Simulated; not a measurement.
# NdO3Ti, r2SCAN: a self-consistent calculation at fixed positions

Program: an electronic-structure code (development build), plane waves with its own PAW datasets. The cell is a known structure type with other elements put in, at an estimated volume. It was generated, and needn't be a real material.

## Input

Lengths are in Å, energies in eV and positions fractional. Keys for the starting density, mixing and convergence are left out.

```yaml
crystal:
  lattice:
    - [3.921322, 0.0, 0.0]
    - [0.0, 3.921322, 0.0]
    - [0.0, 0.0, 3.921322]
  atoms:
    - { symbol: Nd, position: [0.0, 0.0, 0.0] }
    - { symbol: O, position: [0.5, 0.5, 0.0] }
    - { symbol: O, position: [0.0, 0.5, 0.5] }
    - { symbol: O, position: [0.5, 0.0, 0.5] }
    - { symbol: Ti, position: [0.5, 0.5, 0.5] }
kpoints:
  mp_grid: { grid: [5, 5, 5], shift: [0.0, 0.0, 0.0] }
magnetization:
  spin_polarized: false
scf:
  occupations: { method: tetrahedron }
hamiltonian:
  pseudopotentials: { kind: paw }
  xc: r2scan
basis:
  ecutwfc: 500
```

## Result

- Free energy: -11561.8295 eV per cell, -2312.3659 eV per atom (its zero depends on the PAW datasets)
- Valence electrons: 44
- k-points at the start of the run: 63 (the crystal's symmetry wasn't imposed)
- Spin: not polarised

Electrons near each atom are the smooth valence density's integral over a sphere (radii in Å: Nd 1.40, O 0.95, Ti 1.40). The spheres may overlap, only waves up to 11 Å⁻¹ are summed, and the values aren't ionic charges.

| Atom | Electrons |
|---|---|
| Nd 1 | 11.45 |
| O 2 | 5.78 |
| O 3 | 5.78 |
| O 4 | 5.78 |
| Ti 5 | 12.08 |

Long-wave Fourier components of the smooth valence density, as the integral over the cell of the density times exp(-iG·r), in electrons:

| h k l | d, Å | Re | Im |
|---|---|---|---|
| 0 0 1 | 3.921 | -5.13 | 0.00 |
| 0 1 0 | 3.921 | -5.13 | 0.00 |
| 1 0 0 | 3.921 | -5.13 | 0.00 |
| 0 1 1 | 2.773 | 8.42 | 0.00 |
| 0 1 -1 | 2.773 | 8.41 | 0.00 |
| 1 0 1 | 2.773 | 8.41 | 0.00 |
| 1 0 -1 | 2.773 | 8.42 | 0.00 |
| 1 1 0 | 2.773 | 8.41 | 0.00 |
| 1 -1 0 | 2.773 | 8.42 | 0.00 |
| 1 1 1 | 2.264 | 9.46 | 0.00 |
| 1 1 -1 | 2.264 | 9.46 | 0.00 |
| 1 -1 1 | 2.264 | 9.46 | 0.00 |
| 1 -1 -1 | 2.264 | 9.46 | 0.00 |
| 0 0 2 | 1.961 | 16.6 | 0.00 |

This state isn't known to be the ground state. Spin polarisation was switched off, and a magnetic state may lie much lower.
